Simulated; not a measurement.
# S2Si2Zr2, BLYP: a self-consistent calculation at fixed positions

Program: an electronic-structure code (development build), plane waves with its own PAW datasets. The cell is strained, with displaced atoms. It was generated, and needn't be a real material.

## Input

Lengths are in Å, energies in eV and positions fractional. Keys for the starting density, mixing and convergence are left out.

```yaml
crystal:
  lattice:
    - [3.55167, -0.003764, 0.000343]
    - [-0.003764, 3.541822, -0.002806]
    - [0.000779, -0.006378, 8.052915]
  atoms:
    - { symbol: S, position: [0.988092, 0.483749, 0.637098] }
    - { symbol: S, position: [0.533106, 0.974903, 0.383978] }
    - { symbol: Si, position: [0.979192, 0.02106, 0.973972] }
    - { symbol: Si, position: [0.501367, 0.520294, 0.999297] }
    - { symbol: Zr, position: [0.969821, 0.527019, 0.278034] }
    - { symbol: Zr, position: [0.461176, 0.043832, 0.738872] }
kpoints:
  mp_grid: { grid: [5, 5, 3], shift: [0.0, 0.0, 0.5] }
magnetization:
  spin_polarized: false
scf:
  occupations: { method: fermi_dirac, width: 0.0145 }
  lower_state_search: "off"
hamiltonian:
  pseudopotentials: { kind: paw }
  xc: blyp
basis:
  ecutwfc: 420
```

## Result

- Free energy: -11490.4338 eV per cell, -1915.0723 eV per atom (its zero depends on the PAW datasets)
- Energy extrapolated to zero smearing: -11490.4323 eV per cell
- Valence electrons: 44
- k-points at the start of the run: 38
- Spin: not polarised

Electrons near each atom are the smooth valence density's integral over a sphere (radii in Å: S 1.32, Si 1.40, Zr 1.40). The spheres may overlap, only waves up to 11 Å⁻¹ are summed, and the values aren't ionic charges.

| Atom | Electrons |
|---|---|
| S 1 | 5.58 |
| S 2 | 5.58 |
| Si 3 | 3.72 |
| Si 4 | 3.66 |
| Zr 5 | 10.11 |
| Zr 6 | 10.33 |

Long-wave Fourier components of the smooth valence density, as its integral over the cell times exp(-iG·r), in electrons:

| h k l | d, Å | Re | Im |
|---|---|---|---|
| 0 0 1 | 8.053 | -3.35 | 1.22 |
| 0 0 2 | 4.027 | -11.4 | 2.30 |
| 1 0 0 | 3.552 | 0.07 | 0.83 |
| 0 1 0 | 3.542 | -0.12 | -0.57 |
| 1 0 1 | 3.250 | 2.56 | -8.57 |
| 1 0 -1 | 3.249 | -3.53 | 7.49 |
| 0 1 -1 | 3.244 | -3.07 | -8.70 |
| 0 1 1 | 3.240 | 3.89 | 8.20 |
| 0 0 3 | 2.684 | 7.99 | -0.81 |
| 1 0 2 | 2.664 | -1.22 | -1.18 |
| 1 0 -2 | 2.663 | 0.47 | 2.11 |
| 0 1 -2 | 2.662 | 1.39 | -1.50 |
| 0 1 2 | 2.657 | -0.69 | 2.79 |
| 1 -1 0 | 2.511 | -10.8 | -3.03 |

This state isn't known to be the ground state.
